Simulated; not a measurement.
# Rb2Au2O4, r2SCAN: a self-consistent calculation at fixed positions

Program: an electronic-structure code (development build), plane waves with its own PAW datasets. The cell is disordered. It was generated, and needn't be a real material.

## Input

Lengths are in Å, energies in eV and positions fractional. Keys for the starting density, mixing and convergence are left out.

```yaml
crystal:
  lattice:
    - [6.79676, 0.851306, 0.2978]
    - [0.579991, 6.465786, 0.01572]
    - [1.165628, 1.293428, 4.250455]
  atoms:
    - { symbol: Rb, position: [0.758254, 0.47132, 0.733755] }
    - { symbol: Rb, position: [0.257897, 0.237511, 0.225582] }
    - { symbol: Au, position: [0.750002, 0.948899, 0.838632] }
    - { symbol: Au, position: [0.355784, 0.852102, 0.847959] }
    - { symbol: O, position: [0.836433, 0.173314, 0.312358] }
    - { symbol: O, position: [0.535676, 0.668638, 0.257355] }
    - { symbol: O, position: [0.145923, 0.64812, 0.551858] }
    - { symbol: O, position: [0.955371, 0.639207, 0.06572] }
kpoints:
  mp_grid: { grid: [3, 3, 4], shift: [0.0, 0.0, 0.5] }
magnetization:
  spin_polarized: false
scf:
  occupations: { method: cold, width: 0.1413 }
  lower_state_search: "off"
hamiltonian:
  pseudopotentials: { kind: paw }
  xc: r2scan
basis:
  ecutwfc: 500
```

## Result

- Free energy: -35142.7967 eV per cell, -4392.8496 eV per atom (its zero depends on the PAW datasets)
- Energy extrapolated to zero smearing: -35142.7977 eV per cell
- Valence electrons: 80
- k-points at the start of the run: 18
- Spin: not polarised

Electrons near each atom are the smooth valence density's integral over a sphere (radii in Å: Rb 1.40, Au 1.40, O 0.95). The spheres may overlap, only waves up to 11 Å⁻¹ are summed, and the values aren't ionic charges.

| Atom | Electrons |
|---|---|
| Rb 1 | 7.50 |
| Rb 2 | 7.45 |
| Au 3 | 17.49 |
| Au 4 | 17.52 |
| O 5 | 5.33 |
| O 6 | 5.29 |
| O 7 | 5.20 |
| O 8 | 5.25 |

Long-wave Fourier components of the smooth valence density, as the integral over the cell of the density times exp(-iG·r), in electrons:

| h k l | d, Å | Re | Im |
|---|---|---|---|
| 1 0 0 | 6.429 | -4.06 | 6.95 |
| 0 1 0 | 6.133 | 12.2 | 19.1 |
| 1 1 0 | 4.744 | -2.27 | -4.09 |
| 0 0 1 | 4.197 | 13.9 | 13.8 |
| 1 -1 0 | 4.184 | -12.3 | 11.3 |
| 1 0 1 | 4.079 | -11.5 | -2.25 |
| 1 1 1 | 4.066 | -8.83 | -0.72 |
| 0 1 1 | 3.968 | -5.33 | 22.4 |
| 2 0 0 | 3.215 | -19.6 | 13.0 |
| 1 0 -1 | 3.134 | 1.21 | 7.21 |
| 0 1 -1 | 3.113 | 24.2 | -3.52 |
| 2 1 1 | 3.073 | -10.3 | -14.0 |
| 0 2 0 | 3.067 | -0.79 | 3.46 |
| 2 1 0 | 3.006 | -15.4 | 16.5 |

This state isn't known to be the ground state.
